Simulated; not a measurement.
# PbGeS4Li2, a composed functional: a self-consistent calculation at fixed positions

Program: an electronic-structure code (development build), plane waves with its own PAW datasets. The cell is disordered. It was generated, and needn't be a real material.

## Input

Lengths are in Å, energies in eV and positions fractional. Keys for the starting density, mixing and convergence are left out.

```yaml
crystal:
  lattice:
    - [5.556543, -0.560839, -0.341759]
    - [0.847761, 6.241079, -1.077819]
    - [-0.030022, -0.077434, 5.122201]
  atoms:
    - { symbol: Pb, position: [0.900403, 0.296204, 0.180498] }
    - { symbol: Ge, position: [0.625224, 0.584063, 0.613326] }
    - { symbol: S, position: [0.450353, 0.543952, 0.092588] }
    - { symbol: S, position: [0.021, 0.739048, 0.167995] }
    - { symbol: S, position: [0.107393, 0.490441, 0.706616] }
    - { symbol: S, position: [0.467771, 0.935138, 0.967704] }
    - { symbol: Li, position: [0.543999, 0.111826, 0.512399] }
    - { symbol: Li, position: [0.057625, 0.027088, 0.652164] }
kpoints:
  mp_grid: { grid: [3, 3, 4], shift: [0.0, 0.0, 0.0] }
magnetization:
  spin_polarized: false
scf:
  occupations: { method: fermi_dirac }
  lower_state_search: "off"
hamiltonian:
  pseudopotentials: { kind: paw }
  xc: { exchange: rpbe, correlation: lda }
basis:
  ecutwfc: 420
```

## Result

- Free energy: -20459.6526 eV per cell, -2557.4566 eV per atom (its zero depends on the PAW datasets)
- Energy extrapolated to zero smearing: -20459.5592 eV per cell
- Valence electrons: 58
- k-points at the start of the run: 19
- Spin: not polarised

Electrons near each atom are the smooth valence density's integral over a sphere (radii in Å: Pb 1.40, Ge 1.40, S 1.32, Li 1.40). The spheres may overlap, only waves up to 11 Å⁻¹ are summed, and the values aren't ionic charges.

| Atom | Electrons |
|---|---|
| Pb 1 | 11.91 |
| Ge 2 | 12.49 |
| S 3 | 5.13 |
| S 4 | 5.12 |
| S 5 | 5.17 |
| S 6 | 5.15 |
| Li 7 | 2.34 |
| Li 8 | 2.39 |

Long-wave Fourier components of the smooth valence density, as its integral over the cell times exp(-iG·r), in electrons:

| h k l | d, Å | Re | Im |
|---|---|---|---|
| 0 1 0 | 6.277 | -15.4 | 1.12 |
| 1 0 0 | 5.580 | -0.27 | 8.99 |
| 0 0 1 | 5.027 | 1.29 | -1.15 |
| 0 1 -1 | 4.326 | 12.8 | 0.45 |
| 1 1 0 | 4.240 | 4.29 | -15.3 |
| 1 -1 0 | 4.104 | -1.02 | 3.39 |
| 1 0 -1 | 3.848 | 2.44 | 4.81 |
| 1 0 1 | 3.631 | 5.98 | -14.0 |
| 0 1 1 | 3.616 | -2.64 | -5.00 |
| 1 1 -1 | 3.546 | -1.32 | 7.39 |
| 1 -1 1 | 3.305 | -7.19 | 14.9 |
| 0 2 0 | 3.139 | 4.72 | -5.93 |
| 1 -1 -1 | 3.067 | -12.2 | -4.85 |
| 1 1 1 | 3.003 | 1.56 | -1.10 |

This state isn't known to be the ground state.
